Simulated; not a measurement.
# Ba4P4Ag4, a composed functional: a self-consistent calculation at fixed positions

Program: an electronic-structure code (development build), plane waves with its own PAW datasets. The cell is a slab in vacuum. It was generated, and needn't be a real material.

## Input

Lengths are in Å, energies in eV and positions fractional. Keys for the starting density, mixing and convergence are left out.

```yaml
crystal:
  lattice:
    - [4.618769, 0.0, 0.0]
    - [0.084347, 9.080495, 0.0]
    - [0.0, 0.0, 15.894276]
  atoms:
    - { symbol: Ba, position: [0.440106, 0.009492, 0.204053] }
    - { symbol: Ba, position: [0.955388, 0.999902, 0.461458] }
    - { symbol: Ba, position: [0.454319, 0.497756, 0.235591] }
    - { symbol: Ba, position: [0.930749, 0.451659, 0.44854] }
    - { symbol: P, position: [0.442888, 0.24652, 0.034158] }
    - { symbol: P, position: [0.883458, 0.297981, 0.2912] }
    - { symbol: P, position: [0.872747, 0.79252, 0.129268] }
    - { symbol: P, position: [0.376716, 0.744452, 0.366437] }
    - { symbol: Ag, position: [0.440398, 0.728992, 0.045977] }
    - { symbol: Ag, position: [0.892353, 0.77976, 0.307172] }
    - { symbol: Ag, position: [0.87454, 0.26893, 0.103186] }
    - { symbol: Ag, position: [0.492424, 0.226358, 0.364048] }
kpoints:
  mp_grid: { grid: [4, 2, 1], shift: [0.5, 0.0, 0.0] }
magnetization:
  spin_polarized: false
scf:
  occupations: { method: fermi_dirac, width: 0.1374 }
  lower_state_search: "off"
hamiltonian:
  pseudopotentials: { kind: paw }
  xc:
    exchange: { pbe: { weight: 1.0, kappa: 1.243, mu: 0.1908 } }
    correlation: pbesol
basis:
  ecutwfc: 420
```

## Result

- Free energy: -57094.0896 eV per cell, -4757.8408 eV per atom (its zero depends on the PAW datasets)
- Energy extrapolated to zero smearing: -57093.8196 eV per cell
- Valence electrons: 136
- k-points at the start of the run: 4
- Spin: not polarised

Electrons near each atom are the smooth valence density's integral over a sphere (radii in Å: Ba 1.40, P 1.39, Ag 1.40). The spheres may overlap, only waves up to 11 Å⁻¹ are summed, and the values aren't ionic charges.

| Atom | Electrons |
|---|---|
| Ba 1 | 7.38 |
| Ba 2 | 7.34 |
| Ba 3 | 7.43 |
| Ba 4 | 7.39 |
| P 5 | 4.21 |
| P 6 | 4.65 |
| P 7 | 4.26 |
| P 8 | 4.41 |
| Ag 9 | 17.91 |
| Ag 10 | 18.13 |
| Ag 11 | 18.06 |
| Ag 12 | 18.25 |

Long-wave Fourier components of the smooth valence density, as its integral over the cell times exp(-iG·r), in electrons:

| h k l | d, Å | Re | Im |
|---|---|---|---|
| 0 0 1 | 15.894 | 3.12 | -85.1 |
| 0 1 0 | 9.081 | 1.68 | -3.44 |
| 0 0 2 | 7.947 | 2.21 | 6.09 |
| 0 1 1 | 7.885 | -6.84 | 5.39 |
| 0 1 -1 | 7.885 | -1.93 | 8.94 |
| 0 1 2 | 5.980 | -2.15 | -0.53 |
| 0 1 -2 | 5.980 | -1.88 | -5.50 |
| 0 0 3 | 5.298 | 22.9 | -32.8 |
| 1 0 0 | 4.619 | -8.14 | 15.9 |
| 0 1 3 | 4.576 | -16.9 | 14.0 |
| 0 1 -3 | 4.576 | 13.4 | 12.2 |
| 0 2 0 | 4.540 | -49.9 | 6.80 |
| 1 0 1 | 4.435 | 1.38 | 1.49 |
| 1 0 -1 | 4.435 | -24.6 | -6.42 |

This state isn't known to be the ground state.
